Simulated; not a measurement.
# Mo2Hg2O8, r2SCAN: a self-consistent calculation at fixed positions

Program: an electronic-structure code (development build), plane waves with its own PAW datasets. The cell is a known structure type with other elements put in, then strained and with its atoms displaced. It was generated, and needn't be a real material.

## Input

Lengths are in Å, energies in eV and positions fractional. Keys for the starting density, mixing and convergence are left out.

```yaml
crystal:
  lattice:
    - [0.003724, 5.957978, -0.034231]
    - [5.782195, -2.975463, 0.000621]
    - [2.074615, 0.028203, -4.785299]
  atoms:
    - { symbol: Mo, position: [0.180178, 0.001818, 0.759583] }
    - { symbol: Mo, position: [0.814833, 0.001167, 0.242547] }
    - { symbol: Hg, position: [0.498945, 0.50415, 0.990069] }
    - { symbol: Hg, position: [0.993795, 0.499696, 0.492628] }
    - { symbol: O, position: [0.190627, 0.197055, 0.964188] }
    - { symbol: O, position: [0.001082, 0.808587, 0.536311] }
    - { symbol: O, position: [0.819635, 0.81811, 0.017743] }
    - { symbol: O, position: [0.99429, 0.185725, 0.476444] }
    - { symbol: O, position: [0.480617, 0.232736, 0.53836] }
    - { symbol: O, position: [0.255915, 0.775647, 0.964711] }
    - { symbol: O, position: [0.514089, 0.766171, 0.473846] }
    - { symbol: O, position: [0.755107, 0.237715, 0.014306] }
kpoints:
  mp_grid: { grid: [4, 4, 4], shift: [0.5, 0.0, 0.5] }
magnetization:
  spin_polarized: false
scf:
  occupations: { method: fermi_dirac, width: 0.1494 }
  lower_state_search: "off"
hamiltonian:
  pseudopotentials: { kind: paw }
  xc: r2scan
basis:
  ecutwfc: 500
```

## Result

- Free energy: -42137.2111 eV per cell, -3511.4343 eV per atom (its zero depends on the PAW datasets)
- Energy extrapolated to zero smearing: -42137.2106 eV per cell
- Valence electrons: 116
- k-points at the start of the run: 32
- Spin: not polarised

Electrons near each atom are the smooth valence density's integral over a sphere (radii in Å: Mo 1.40, Hg 1.40, O 0.95). The spheres may overlap, only waves up to 11 Å⁻¹ are summed, and the values aren't ionic charges.

| Atom | Electrons |
|---|---|
| Mo 1 | 13.98 |
| Mo 2 | 13.63 |
| Hg 3 | 18.48 |
| Hg 4 | 18.52 |
| O 5 | 5.79 |
| O 6 | 5.73 |
| O 7 | 5.78 |
| O 8 | 5.74 |
| O 9 | 5.71 |
| O 10 | 5.72 |
| O 11 | 5.67 |
| O 12 | 5.68 |

Long-wave Fourier components of the smooth valence density, as its integral over the cell times exp(-iG·r), in electrons:

| h k l | d, Å | Re | Im |
|---|---|---|---|
| 0 1 0 | 5.300 | -0.93 | 0.03 |
| 1 -1 0 | 5.201 | 12.8 | 0.20 |
| 1 0 0 | 5.186 | 13.2 | 0.49 |
| 0 0 1 | 4.779 | 1.14 | 2.40 |
| 0 1 1 | 4.575 | 1.54 | 0.32 |
| 1 0 1 | 3.942 | -5.01 | -1.92 |
| 1 -1 -1 | 3.900 | 5.66 | -1.21 |
| 1 -1 1 | 3.232 | 41.5 | 2.66 |
| 1 0 -1 | 3.201 | -39.7 | 0.44 |
| 1 1 1 | 3.099 | 38.7 | 1.70 |
| 1 -2 -1 | 3.084 | -38.9 | -0.65 |
| 1 -2 0 | 3.044 | 9.57 | 0.25 |
| 1 1 0 | 3.035 | 10.3 | -0.80 |
| 0 1 -1 | 3.002 | 0.64 | -0.15 |

This state isn't known to be the ground state.
